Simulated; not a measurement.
# Y2Cr2O8, PBE: a self-consistent calculation at fixed positions

Program: an electronic-structure code (development build), plane waves with its own PAW datasets. The cell is strained, with displaced atoms. It was generated, and needn't be a real material.

## Input

Lengths are in Å, energies in eV and positions fractional. Keys for the starting density, mixing and convergence are left out.

```yaml
crystal:
  lattice:
    - [-3.570561, 3.59895, 3.182098]
    - [3.608975, -3.585838, 3.210885]
    - [3.552873, 3.56815, -3.16718]
  atoms:
    - { symbol: "Y", position: [0.993176, 0.991937, 0.99146] }
    - { symbol: "Y", position: [0.751023, 0.252764, 0.50094] }
    - { symbol: Cr, position: [0.497637, 0.490405, 0.998829] }
    - { symbol: Cr, position: [0.251375, 0.758087, 0.513368] }
    - { symbol: O, position: [0.51997, 0.325589, 0.179292] }
    - { symbol: O, position: [0.086179, 0.401286, 0.319989] }
    - { symbol: O, position: [0.143527, 0.33871, 0.817248] }
    - { symbol: O, position: [0.075496, 0.762278, 0.680188] }
    - { symbol: O, position: [0.23776, 0.91579, 0.315253] }
    - { symbol: O, position: [0.67363, 0.492969, 0.814406] }
    - { symbol: O, position: [0.585482, 0.910984, 0.674172] }
    - { symbol: O, position: [0.669054, 0.850835, 0.185079] }
kpoints:
  mp_grid: { grid: [4, 4, 4], shift: [0.0, 0.0, 0.0] }
magnetization:
  spin_polarized: false
scf:
  occupations: { method: fermi_dirac }
  lower_state_search: "off"
hamiltonian:
  pseudopotentials: { kind: paw }
  xc: pbe
basis:
  ecutwfc: 420
```

## Result

- Free energy: -19003.6631 eV per cell, -1583.6386 eV per atom (its zero depends on the PAW datasets)
- Energy extrapolated to zero smearing: -19003.4977 eV per cell
- Valence electrons: 98
- k-points at the start of the run: 36
- Spin: not polarised

Electrons near each atom are the smooth valence density's integral over a sphere (radii in Å: Y 1.40, Cr 1.40, O 0.95). The spheres may overlap, only waves up to 11 Å⁻¹ are summed, and the values aren't ionic charges.

| Atom | Electrons |
|---|---|
| Y 1 | 8.79 |
| Y 2 | 8.84 |
| Cr 3 | 15.87 |
| Cr 4 | 16.46 |
| O 5 | 5.74 |
| O 6 | 5.67 |
| O 7 | 5.70 |
| O 8 | 5.79 |
| O 9 | 5.70 |
| O 10 | 5.72 |
| O 11 | 5.79 |
| O 12 | 5.68 |

Long-wave Fourier components of the smooth valence density, as its integral over the cell times exp(-iG·r), in electrons:

| h k l | d, Å | Re | Im |
|---|---|---|---|
| 1 -1 0 | 5.079 | -0.88 | -1.19 |
| 0 0 1 | 5.053 | -0.39 | 1.37 |
| 0 1 0 | 4.798 | -5.65 | 6.03 |
| 1 0 0 | 4.781 | -5.76 | -5.57 |
| 0 1 -1 | 4.761 | -5.01 | -5.87 |
| 1 0 -1 | 4.740 | -6.39 | 5.36 |
| 1 -1 1 | 3.583 | 39.3 | -0.72 |
| 1 -1 -1 | 3.581 | 39.0 | 0.09 |
| 1 1 -1 | 3.196 | -0.57 | 1.22 |
| 1 -2 0 | 2.879 | -11.6 | 10.8 |
| 0 1 1 | 2.874 | -12.3 | -11.8 |
| 1 -2 1 | 2.871 | -10.3 | -11.2 |
| 1 0 1 | 2.871 | -9.88 | 11.6 |
| 2 -1 0 | 2.868 | -9.80 | 11.9 |

This state isn't known to be the ground state.
